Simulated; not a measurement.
# S8P8, r2SCAN: a self-consistent calculation at fixed positions

Program: an electronic-structure code (development build), plane waves with its own PAW datasets. The cell is strained, with displaced atoms. It was generated, and needn't be a real material.

## Input

Lengths are in Å, energies in eV and positions fractional. Keys for the starting density, mixing and convergence are left out.

```yaml
crystal:
  lattice:
    - [4.958529, 4.605383, 9.9e-05]
    - [4.76192, -4.393041, -0.036885]
    - [1.940511, 0.006806, -8.333885]
  atoms:
    - { symbol: S, position: [0.544676, 0.458052, 0.249269] }
    - { symbol: S, position: [0.458635, 0.541255, 0.750004] }
    - { symbol: P, position: [0.528148, 0.767223, 0.129562] }
    - { symbol: P, position: [0.232798, 0.458545, 0.36548] }
    - { symbol: P, position: [0.459198, 0.233805, 0.873668] }
    - { symbol: P, position: [0.762728, 0.524817, 0.634859] }
    - { symbol: S, position: [0.055126, 0.938676, 0.246781] }
    - { symbol: S, position: [0.942245, 0.054034, 0.755242] }
    - { symbol: S, position: [0.500097, 0.8921, 0.339511] }
    - { symbol: S, position: [0.103543, 0.506693, 0.16723] }
    - { symbol: S, position: [0.517031, 0.098095, 0.666409] }
    - { symbol: S, position: [0.899545, 0.491115, 0.838681] }
    - { symbol: P, position: [0.199632, 0.796171, 0.436506] }
    - { symbol: P, position: [0.204284, 0.800529, 0.064323] }
    - { symbol: P, position: [0.793954, 0.213636, 0.570344] }
    - { symbol: P, position: [0.799994, 0.197805, 0.938994] }
kpoints:
  mp_grid: { grid: [3, 3, 2], shift: [0.0, 0.5, 0.0] }
magnetization:
  spin_polarized: false
scf:
  occupations: { method: fermi_dirac, width: 0.092 }
  lower_state_search: "off"
hamiltonian:
  pseudopotentials: { kind: paw }
  xc: r2scan
basis:
  ecutwfc: 500
```

## Result

- Free energy: -13321.6657 eV per cell, -832.6041 eV per atom (its zero depends on the PAW datasets)
- Energy extrapolated to zero smearing: -13321.6657 eV per cell
- Valence electrons: 88
- k-points at the start of the run: 10
- Spin: not polarised

Electrons near each atom are the smooth valence density's integral over a sphere (radii in Å: S 1.32, P 1.39). The spheres may overlap, only waves up to 11 Å⁻¹ are summed, and the values aren't ionic charges.

| Atom | Electrons |
|---|---|
| S 1 | 5.48 |
| S 2 | 5.51 |
| P 3 | 4.90 |
| P 4 | 4.88 |
| P 5 | 4.81 |
| P 6 | 4.98 |
| S 7 | 5.64 |
| S 8 | 5.62 |
| S 9 | 5.51 |
| S 10 | 5.67 |
| S 11 | 5.60 |
| S 12 | 5.59 |
| P 13 | 4.78 |
| P 14 | 5.00 |
| P 15 | 5.05 |
| P 16 | 4.94 |

Long-wave Fourier components of the smooth valence density, as its integral over the cell times exp(-iG·r), in electrons:

| h k l | d, Å | Re | Im |
|---|---|---|---|
| 0 0 1 | 8.326 | 0.61 | 0.03 |
| 1 0 0 | 6.664 | -4.53 | 0.38 |
| 0 1 0 | 6.375 | -4.57 | -0.11 |
| 1 0 1 | 5.652 | -12.3 | -0.45 |
| 0 1 1 | 5.510 | 12.8 | 0.15 |
| 1 0 -1 | 4.847 | 17.7 | -0.21 |
| 1 1 0 | 4.726 | 12.7 | 0.02 |
| 0 1 -1 | 4.708 | -16.5 | -0.34 |
| 1 1 1 | 4.589 | 0.38 | 0.33 |
| 1 -1 0 | 4.496 | -8.89 | 0.33 |
| 0 0 2 | 4.163 | -15.9 | 0.10 |
| 1 -1 -1 | 3.970 | -3.58 | 0.32 |
| 1 -1 1 | 3.942 | 4.16 | -0.28 |
| 1 0 2 | 3.808 | 5.59 | 0.05 |

This state isn't known to be the ground state.
